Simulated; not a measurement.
# LaSb, r2SCAN: a self-consistent calculation at fixed positions

Program: an electronic-structure code (development build), plane waves with its own PAW datasets. The cell matches entry 1538267 of the Crystallography Open Database, at 1.002 times its volume per atom.

## Input

Lengths are in Å, energies in eV and positions fractional. Keys for the starting density, mixing and convergence are left out.

```yaml
crystal:
  lattice:
    - [0.0, 3.252999, 3.252999]
    - [3.252999, 0.0, 3.252999]
    - [3.252999, 3.252999, 0.0]
  atoms:
    - { symbol: La, position: [0.0, 0.0, 0.0] }
    - { symbol: Sb, position: [0.5, 0.5, 0.5] }
kpoints:
  mp_grid: { grid: [5, 5, 5], shift: [0.0, 0.0, 0.0] }
magnetization:
  spin_polarized: false
scf:
  occupations: { method: gaussian, width: 0.0242 }
  lower_state_search: "off"
hamiltonian:
  pseudopotentials: { kind: paw }
  xc: r2scan
basis:
  ecutwfc: 500
```

## Result

- Free energy: -12766.8426 eV per cell, -6383.4213 eV per atom (its zero depends on the PAW datasets)
- Energy extrapolated to zero smearing: -12766.8423 eV per cell
- Valence electrons: 26
- k-points at the start of the run: 10
- Spin: not polarised

Electrons near each atom are the smooth valence density's integral over a sphere (radii in Å: La 1.40, Sb 1.40). The spheres may overlap, only waves up to 11 Å⁻¹ are summed, and the values aren't ionic charges.

| Atom | Electrons |
|---|---|
| La 1 | 8.13 |
| Sb 2 | 13.29 |

Long-wave Fourier components of the smooth valence density, as its integral over the cell times exp(-iG·r), in electrons:

| h k l | d, Å | Re | Im |
|---|---|---|---|
| 0 0 1 | 3.756 | -5.13 | 0.00 |
| 0 1 0 | 3.756 | -5.13 | 0.00 |
| 1 0 0 | 3.756 | -5.13 | 0.00 |
| 1 1 1 | 3.756 | -5.13 | 0.00 |
| 0 1 1 | 3.253 | 14.0 | 0.00 |
| 1 0 1 | 3.253 | 14.0 | 0.00 |
| 1 1 0 | 3.253 | 14.0 | 0.00 |
| 0 1 -1 | 2.300 | 9.06 | 0.00 |
| 1 0 -1 | 2.300 | 9.06 | 0.00 |
| 1 1 2 | 2.300 | 9.06 | 0.00 |
| 1 -1 0 | 2.300 | 9.06 | 0.00 |
| 1 2 1 | 2.300 | 9.06 | 0.00 |
| 2 1 1 | 2.300 | 9.06 | 0.00 |
| 0 1 2 | 1.962 | -4.28 | 0.00 |

This state isn't known to be the ground state.
